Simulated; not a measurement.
# Eu2Si4, PBE0: a self-consistent calculation at fixed positions

Program: an electronic-structure code (development build), plane waves with its own PAW datasets. The cell is strained, with displaced atoms. It was generated, and needn't be a real material.

## Input

Lengths are in Å, energies in eV and positions fractional. Keys for the starting density, mixing and convergence are left out.

```yaml
crystal:
  lattice:
    - [-0.014681, 4.492572, 0.025641]
    - [4.269673, -0.014681, 0.098542]
    - [1.971235, 2.198286, -6.891168]
  atoms:
    - { symbol: Eu, position: [0.98365, 0.987193, 0.00119], spin: 7.0 }
    - { symbol: Eu, position: [0.736849, 0.252474, 0.502958], spin: -7.0 }
    - { symbol: Si, position: [0.401637, 0.417746, 0.18158] }
    - { symbol: Si, position: [0.155496, 0.675035, 0.669985] }
    - { symbol: Si, position: [0.32064, 0.815603, 0.336695] }
    - { symbol: Si, position: [0.57762, 0.585197, 0.833358] }
kpoints:
  mp_grid: { grid: [3, 3, 2], shift: [0, 0, 0] }
magnetization:
  spin_polarized: true
scf:
  occupations: { method: fermi_dirac, width: 0.1221 }
hamiltonian:
  pseudopotentials: { kind: paw }
  xc: pbe0
basis:
  ecutwfc: 420
```

## Result

The hybrid ran on the mesh above. Its free energy and density were then corrected to a 4×4×3 mesh, by adding the change that a PBE run showed between the two meshes.

- Free energy: -20082.6379 eV per cell, -3347.1063 eV per atom (its zero depends on the PAW datasets)
- Valence electrons: 50
- k-points at the start of the run: 10
- Spin: collinear
- Total spin moment of the cell: about 0.0 μB

Electrons near each atom are the smooth valence density's integral over a sphere (radii in Å: Eu 1.40, Si 1.40). The spheres may overlap, only waves up to 11 Å⁻¹ are summed, and the values aren't ionic charges. The spin moments are the program's own, from other spheres that don't overlap.

| Atom | Electrons | Spin moment, μB |
|---|---|---|
| Eu 1 | 14.86 | 6.85 |
| Eu 2 | 14.87 | -6.86 |
| Si 3 | 3.44 | 0.00 |
| Si 4 | 3.39 | 0.01 |
| Si 5 | 3.50 | 0.00 |
| Si 6 | 3.33 | -0.01 |

Long-wave Fourier components of the smooth valence density, as its integral over the cell times exp(-iG·r), in electrons:

| h k l | d, Å | Re | Im |
|---|---|---|---|
| 0 0 1 | 6.947 | -0.27 | 0.13 |
| 1 0 0 | 4.289 | 8.03 | 9.78 |
| 1 0 1 | 4.260 | 9.34 | -7.62 |
| 0 1 0 | 4.132 | 8.36 | -7.52 |
| 0 1 1 | 4.027 | 9.20 | 9.95 |
| 0 0 2 | 3.474 | 18.5 | -0.33 |
| 1 0 -1 | 3.244 | 11.6 | -9.14 |
| 0 1 -1 | 3.212 | 10.4 | 11.0 |
| 1 0 2 | 3.206 | 9.95 | 11.2 |
| 1 -1 0 | 3.105 | 0.04 | -0.69 |
| 1 1 1 | 3.083 | -0.15 | 1.06 |
| 0 1 2 | 3.069 | 9.57 | -9.44 |
| 1 1 0 | 2.862 | 20.5 | 2.49 |
| 1 -1 1 | 2.861 | 20.6 | 0.93 |

This state isn't known to be the ground state.
